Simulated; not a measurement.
# TbBPd3, r2SCAN: a self-consistent calculation at fixed positions

Program: an electronic-structure code (development build), plane waves with its own PAW datasets. The cell matches entry 1511299 of the Crystallography Open Database, at 0.983 times its volume per atom.

## Input

Lengths are in Å, energies in eV and positions fractional. Keys for the starting density, mixing and convergence are left out.

```yaml
crystal:
  lattice:
    - [4.11455591, 0.0, 0.0]
    - [0.0, 4.11455591, 0.0]
    - [0.0, 0.0, 4.11455591]
  atoms:
    - { symbol: Tb, position: [0.0, 0.0, 0.0] }
    - { symbol: B, position: [0.5, 0.5, 0.5] }
    - { symbol: Pd, position: [0.0, 0.5, 0.5] }
    - { symbol: Pd, position: [0.5, 0.0, 0.5] }
    - { symbol: Pd, position: [0.5, 0.5, 0.0] }
kpoints:
  mp_grid: { grid: [5, 5, 5], shift: [0.5, 0.5, 0.5] }
magnetization:
  spin_polarized: true
scf:
  occupations: { method: gaussian, width: 0.0448 }
hamiltonian:
  pseudopotentials: { kind: paw }
  xc: r2scan
basis:
  ecutwfc: 500
```

## Result

- Free energy: -31073.0160 eV per cell, -6214.6032 eV per atom (its zero depends on the PAW datasets)
- Energy extrapolated to zero smearing: -31073.0143 eV per cell
- Valence electrons: 76
- k-points at the start of the run: 63 (the crystal's symmetry wasn't imposed)
- Spin: collinear
- Total spin moment of the cell: about 6.2 μB

Electrons near each atom are the smooth valence density's integral over a sphere (radii in Å: Tb 1.40, B 1.15, Pd 1.40). The spheres may overlap, only waves up to 11 Å⁻¹ are summed, and the values aren't ionic charges. The spin moments are the program's own, from other spheres that don't overlap.

| Atom | Electrons | Spin moment, μB |
|---|---|---|
| Tb 1 | 16.85 | 5.96 |
| B 2 | 3.51 | 0.02 |
| Pd 3 | 17.79 | 0.03 |
| Pd 4 | 17.79 | 0.03 |
| Pd 5 | 17.79 | 0.03 |

Long-wave Fourier components of the smooth valence density, as its integral over the cell times exp(-iG·r), in electrons:

| h k l | d, Å | Re | Im |
|---|---|---|---|
| 0 0 1 | 4.115 | -2.06 | 0.00 |
| 0 1 0 | 4.115 | -2.05 | 0.00 |
| 1 0 0 | 4.115 | -2.05 | 0.00 |
| 0 1 1 | 2.909 | 1.10 | 0.00 |
| 0 1 -1 | 2.909 | 1.10 | 0.00 |
| 1 0 1 | 2.909 | 1.10 | 0.00 |
| 1 0 -1 | 2.909 | 1.10 | 0.00 |
| 1 1 0 | 2.909 | 1.10 | 0.00 |
| 1 -1 0 | 2.909 | 1.10 | 0.00 |
| 1 1 1 | 2.376 | 36.3 | 0.00 |
| 1 1 -1 | 2.376 | 36.3 | 0.00 |
| 1 -1 1 | 2.376 | 36.3 | 0.00 |
| 1 -1 -1 | 2.376 | 36.3 | 0.00 |
| 0 0 2 | 2.057 | 31.5 | 0.00 |

This state isn't known to be the ground state. An open f shell has many self-consistent states, and a run often ends in a higher one.
